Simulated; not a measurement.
# Li4Y4O8, r2SCAN: a self-consistent calculation at fixed positions

Program: an electronic-structure code (development build), plane waves with its own PAW datasets. The cell is a slab in vacuum. It was generated, and needn't be a real material.

## Input

Lengths are in Å, energies in eV and positions fractional. Keys for the starting density, mixing and convergence are left out.

```yaml
crystal:
  lattice:
    - [6.123583, 0.0, 0.0]
    - [-0.056236, -6.176877, 0.0]
    - [0.0, 0.0, 14.937556]
  atoms:
    - { symbol: Li, position: [0.606788, 0.405401, 0.303764] }
    - { symbol: Li, position: [0.110712, 0.66429, 0.12868] }
    - { symbol: Li, position: [0.360858, 0.178958, 0.132016] }
    - { symbol: Li, position: [0.865637, 0.896082, 0.311737] }
    - { symbol: "Y", position: [0.104192, 0.397953, 0.30886] }
    - { symbol: "Y", position: [0.608081, 0.655296, 0.133736] }
    - { symbol: "Y", position: [0.872201, 0.1695, 0.134829] }
    - { symbol: "Y", position: [0.366396, 0.895509, 0.30325] }
    - { symbol: O, position: [0.153789, 0.267847, 0.040122] }
    - { symbol: O, position: [0.652943, 0.350043, 0.046656] }
    - { symbol: O, position: [0.846699, 0.852594, 0.043878] }
    - { symbol: O, position: [0.353783, 0.756803, 0.045631] }
    - { symbol: O, position: [0.089718, 0.054532, 0.23471] }
    - { symbol: O, position: [0.602778, 0.00943, 0.20668] }
    - { symbol: O, position: [0.895866, 0.501958, 0.206356] }
    - { symbol: O, position: [0.396809, 0.562813, 0.247037] }
kpoints:
  mp_grid: { grid: [3, 3, 1], shift: [0.5, 0.5, 0.0] }
magnetization:
  spin_polarized: false
scf:
  occupations: { method: fermi_dirac, width: 0.0147 }
  lower_state_search: "off"
hamiltonian:
  pseudopotentials: { kind: paw }
  xc: r2scan
basis:
  ecutwfc: 500
```

## Result

- Free energy: -20813.9382 eV per cell, -1300.8711 eV per atom (its zero depends on the PAW datasets)
- Energy extrapolated to zero smearing: -20813.9292 eV per cell
- Valence electrons: 104
- k-points at the start of the run: 5
- Spin: not polarised

Electrons near each atom are the smooth valence density's integral over a sphere (radii in Å: Li 1.40, Y 1.40, O 0.95). The spheres may overlap, only waves up to 11 Å⁻¹ are summed, and the values aren't ionic charges.

| Atom | Electrons |
|---|---|
| Li 1 | 3.09 |
| Li 2 | 2.94 |
| Li 3 | 2.95 |
| Li 4 | 2.72 |
| Y 5 | 8.95 |
| Y 6 | 9.13 |
| Y 7 | 9.17 |
| Y 8 | 8.98 |
| O 9 | 5.36 |
| O 10 | 5.49 |
| O 11 | 5.43 |
| O 12 | 5.42 |
| O 13 | 5.74 |
| O 14 | 5.71 |
| O 15 | 5.74 |
| O 16 | 5.76 |

Long-wave Fourier components of the smooth valence density, as its integral over the cell times exp(-iG·r), in electrons:

| h k l | d, Å | Re | Im |
|---|---|---|---|
| 0 0 1 | 14.938 | 35.9 | -74.6 |
| 0 0 2 | 7.469 | -22.0 | -27.8 |
| 0 1 0 | 6.177 | -1.22 | -0.29 |
| 1 0 0 | 6.123 | 0.38 | 0.61 |
| 0 1 1 | 5.708 | -0.38 | 0.21 |
| 0 1 -1 | 5.708 | -0.27 | -1.22 |
| 1 0 1 | 5.666 | -1.75 | 9.14 |
| 1 0 -1 | 5.666 | 0.49 | 9.75 |
| 0 0 3 | 4.979 | 6.10 | 0.31 |
| 0 1 2 | 4.760 | -0.97 | -0.31 |
| 0 1 -2 | 4.760 | 0.34 | -0.19 |
| 1 0 2 | 4.735 | 14.5 | 6.03 |
| 1 0 -2 | 4.735 | -15.1 | 4.21 |
| 1 -1 0 | 4.369 | -0.10 | 15.0 |

This state isn't known to be the ground state.
